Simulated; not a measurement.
# CH4, a composed functional: a self-consistent calculation at fixed positions

Program: an electronic-structure code (development build), plane waves with its own PAW datasets. The system is an isolated atom, molecule or cluster in a periodic box.

## Input

Lengths are in Å, energies in eV and positions fractional. Keys for the starting density, mixing and convergence are left out.

```yaml
crystal:
  lattice:
    - [8.811621, 0.0, 0.0]
    - [0.0, 8.832761, 0.0]
    - [0.0, 0.0, 8.929638]
  atoms:
    - { symbol: C, position: [0.518314317, 0.503084669, 0.521593821] }
    - { symbol: H, position: [0.589517271, 0.590499707, 0.545554859] }
    - { symbol: H, position: [0.547382194, 0.409500293, 0.594942348] }
    - { symbol: H, position: [0.410482729, 0.513322401, 0.503475888] }
    - { symbol: H, position: [0.577132319, 0.460944258, 0.405057652] }
kpoints:
  mp_grid: { grid: [1, 1, 1], shift: [0.0, 0.0, 0.0] }
magnetization:
  spin_polarized: false
scf:
  occupations: { method: fermi_dirac, width: 0.0352 }
  lower_state_search: "off"
hamiltonian:
  pseudopotentials: { kind: paw }
  xc: { exchange: { b88: 0.14, rpw86: 0.86 }, correlation: lyp }
basis:
  ecutwfc: 420
```

## Result

- Free energy: -318.9843 eV per cell, -63.7969 eV per atom (its zero depends on the PAW datasets)
- Energy extrapolated to zero smearing: -318.9843 eV per cell
- Valence electrons: 8
- k-points at the start of the run: 1
- Spin: not polarised

Electrons near each atom are the smooth valence density's integral over a sphere (radii in Å: C 1.06, H 0.66). The spheres may overlap, only waves up to 11 Å⁻¹ are summed, and the values aren't ionic charges.

| Atom | Electrons |
|---|---|
| C 1 | 4.68 |
| H 2 | 0.97 |
| H 3 | 0.88 |
| H 4 | 1.04 |
| H 5 | 0.74 |

Long-wave Fourier components of the smooth valence density, as its integral over the cell times exp(-iG·r), in electrons:

| h k l | d, Å | Re | Im |
|---|---|---|---|
| 0 0 1 | 8.930 | -7.16 | 0.79 |
| 0 1 0 | 8.833 | -7.24 | -0.08 |
| 1 0 0 | 8.812 | -7.12 | 1.15 |
| 0 1 1 | 6.280 | 6.49 | -0.67 |
| 0 1 -1 | 6.280 | 6.50 | 0.64 |
| 1 0 1 | 6.272 | 6.30 | -1.69 |
| 1 0 -1 | 6.272 | 6.46 | -0.21 |
| 1 1 0 | 6.238 | 6.47 | -0.86 |
| 1 -1 0 | 6.238 | 6.42 | -1.07 |
| 1 1 1 | 5.114 | -5.77 | 1.35 |
| 1 1 -1 | 5.114 | -5.83 | 0.21 |
| 1 -1 1 | 5.114 | -5.74 | 1.48 |
| 1 -1 -1 | 5.114 | -5.87 | 0.16 |
| 0 0 2 | 4.465 | 5.17 | -1.32 |

This state isn't known to be the ground state.
